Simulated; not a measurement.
# Fe2Er, a composed functional: a self-consistent calculation at fixed positions

Program: an electronic-structure code (development build), plane waves with its own PAW datasets. The cell is a known structure type with other elements put in, at an estimated volume. It was generated, and needn't be a real material.

## Input

Lengths are in Å, energies in eV and positions fractional. Keys for the starting density, mixing and convergence are left out.

```yaml
crystal:
  lattice:
    - [0.0, 3.91665771, 0.0]
    - [3.91665771, 0.0, 0.0]
    - [1.95832936, 1.95832936, -4.79162508]
  atoms:
    - { symbol: Fe, position: [0.75, 0.25, 0.5] }
    - { symbol: Fe, position: [0.25, 0.75, 0.5] }
    - { symbol: Er, position: [0.0, 0.0, 0.0] }
kpoints:
  mp_grid: { grid: [5, 5, 4], shift: [0.0, 0.0, 0.0] }
magnetization:
  spin_polarized: false
scf:
  occupations: { method: fermi_dirac }
  lower_state_search: "off"
hamiltonian:
  pseudopotentials: { kind: paw }
  xc: { exchange: b88, correlation: pbe }
basis:
  ecutwfc: 420
```

## Result

- Free energy: -21090.2396 eV per cell, -7030.0799 eV per atom (its zero depends on the PAW datasets)
- Energy extrapolated to zero smearing: -21089.8286 eV per cell
- Valence electrons: 54
- k-points at the start of the run: 33
- Spin: not polarised

Electrons near each atom are the smooth valence density's integral over a sphere (radii in Å: Fe 1.40, Er 1.40). The spheres may overlap, only waves up to 11 Å⁻¹ are summed, and the values aren't ionic charges.

| Atom | Electrons |
|---|---|
| Fe 1 | 15.22 |
| Fe 2 | 15.22 |
| Er 3 | 19.92 |

Long-wave Fourier components of the smooth valence density, as its integral over the cell times exp(-iG·r), in electrons:

| h k l | d, Å | Re | Im |
|---|---|---|---|
| 0 0 1 | 4.792 | -9.62 | 0.00 |
| 0 1 0 | 3.626 | 16.1 | 0.00 |
| 0 1 1 | 3.626 | 16.1 | 0.00 |
| 1 0 0 | 3.626 | 16.1 | 0.00 |
| 1 0 1 | 3.626 | 16.1 | 0.00 |
| 1 1 1 | 2.769 | -7.84 | 0.00 |
| 1 -1 0 | 2.769 | -7.84 | 0.00 |
| 0 1 -1 | 2.475 | 12.6 | 0.00 |
| 1 0 -1 | 2.475 | 12.6 | 0.00 |
| 0 1 2 | 2.475 | 12.6 | 0.00 |
| 1 0 2 | 2.475 | 12.6 | 0.00 |
| 1 1 0 | 2.398 | 32.0 | 0.00 |
| 1 1 2 | 2.398 | 32.0 | 0.00 |
| 1 -1 1 | 2.398 | 32.0 | 0.00 |

This state isn't known to be the ground state.
